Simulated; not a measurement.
# Al2B2O6, a composed functional: a self-consistent calculation at fixed positions

Program: an electronic-structure code (development build), plane waves with its own PAW datasets. The cell is strained, with displaced atoms. It was generated, and needn't be a real material.

## Input

Lengths are in Å, energies in eV and positions fractional. Keys for the starting density, mixing and convergence are left out.

```yaml
crystal:
  lattice:
    - [4.461881, -0.044245, -0.019198]
    - [-2.269258, 3.847397, -0.056999]
    - [-2.263418, 1.218283, 4.588353]
  atoms:
    - { symbol: Al, position: [0.985407, 0.011875, 0.013426] }
    - { symbol: Al, position: [0.496977, 0.4906, 0.496223] }
    - { symbol: B, position: [0.244717, 0.737829, 0.742332] }
    - { symbol: B, position: [0.735721, 0.24314, 0.258277] }
    - { symbol: O, position: [0.904569, 0.759141, 0.730426] }
    - { symbol: O, position: [0.249631, 0.470588, 0.732954] }
    - { symbol: O, position: [0.576479, 0.107834, 0.724354] }
    - { symbol: O, position: [0.070252, 0.240324, 0.247086] }
    - { symbol: O, position: [0.7217, 0.528865, 0.24563] }
    - { symbol: O, position: [0.444913, 0.933634, 0.233729] }
kpoints:
  mp_grid: { grid: [5, 5, 4], shift: [0.5, 0.0, 0.0] }
magnetization:
  spin_polarized: false
scf:
  occupations: { method: fermi_dirac }
  lower_state_search: "off"
hamiltonian:
  pseudopotentials: { kind: paw }
  xc: { exchange: { slater: 0.63, pbe: 0.37 }, correlation: pbe }
basis:
  ecutwfc: 420
```

## Result

- Free energy: -4666.0209 eV per cell, -466.6021 eV per atom (its zero depends on the PAW datasets)
- Energy extrapolated to zero smearing: -4666.0209 eV per cell
- Valence electrons: 48
- k-points at the start of the run: 51
- Spin: not polarised

Electrons near each atom are the smooth valence density's integral over a sphere (radii in Å: Al 1.40, B 1.15, O 0.95). The spheres may overlap, only waves up to 11 Å⁻¹ are summed, and the values aren't ionic charges.

| Atom | Electrons |
|---|---|
| Al 1 | 3.62 |
| Al 2 | 4.40 |
| B 3 | 4.97 |
| B 4 | 5.50 |
| O 5 | 5.84 |
| O 6 | 6.05 |
| O 7 | 5.88 |
| O 8 | 5.94 |
| O 9 | 6.03 |
| O 10 | 5.96 |

Long-wave Fourier components of the smooth valence density, as its integral over the cell times exp(-iG·r), in electrons:

| h k l | d, Å | Re | Im |
|---|---|---|---|
| 0 0 1 | 4.599 | -1.53 | -0.23 |
| 1 -1 -1 | 3.732 | 0.04 | 0.52 |
| 0 1 0 | 3.717 | -0.84 | -1.28 |
| 1 0 0 | 3.658 | -1.48 | 1.32 |
| 1 -1 0 | 3.401 | -3.12 | 0.06 |
| 1 0 -1 | 3.378 | -2.47 | -1.05 |
| 0 1 1 | 3.296 | -4.12 | -0.78 |
| 0 1 -1 | 2.606 | 4.80 | 0.79 |
| 1 -1 -2 | 2.568 | 3.45 | -1.20 |
| 1 0 1 | 2.529 | 2.62 | 0.51 |
| 0 0 2 | 2.299 | -22.7 | -3.92 |
| 1 0 -2 | 2.264 | 0.88 | -1.65 |
| 1 -1 1 | 2.260 | -0.14 | 0.03 |
| 1 -2 -1 | 2.232 | -13.1 | -0.56 |

This state isn't known to be the ground state.
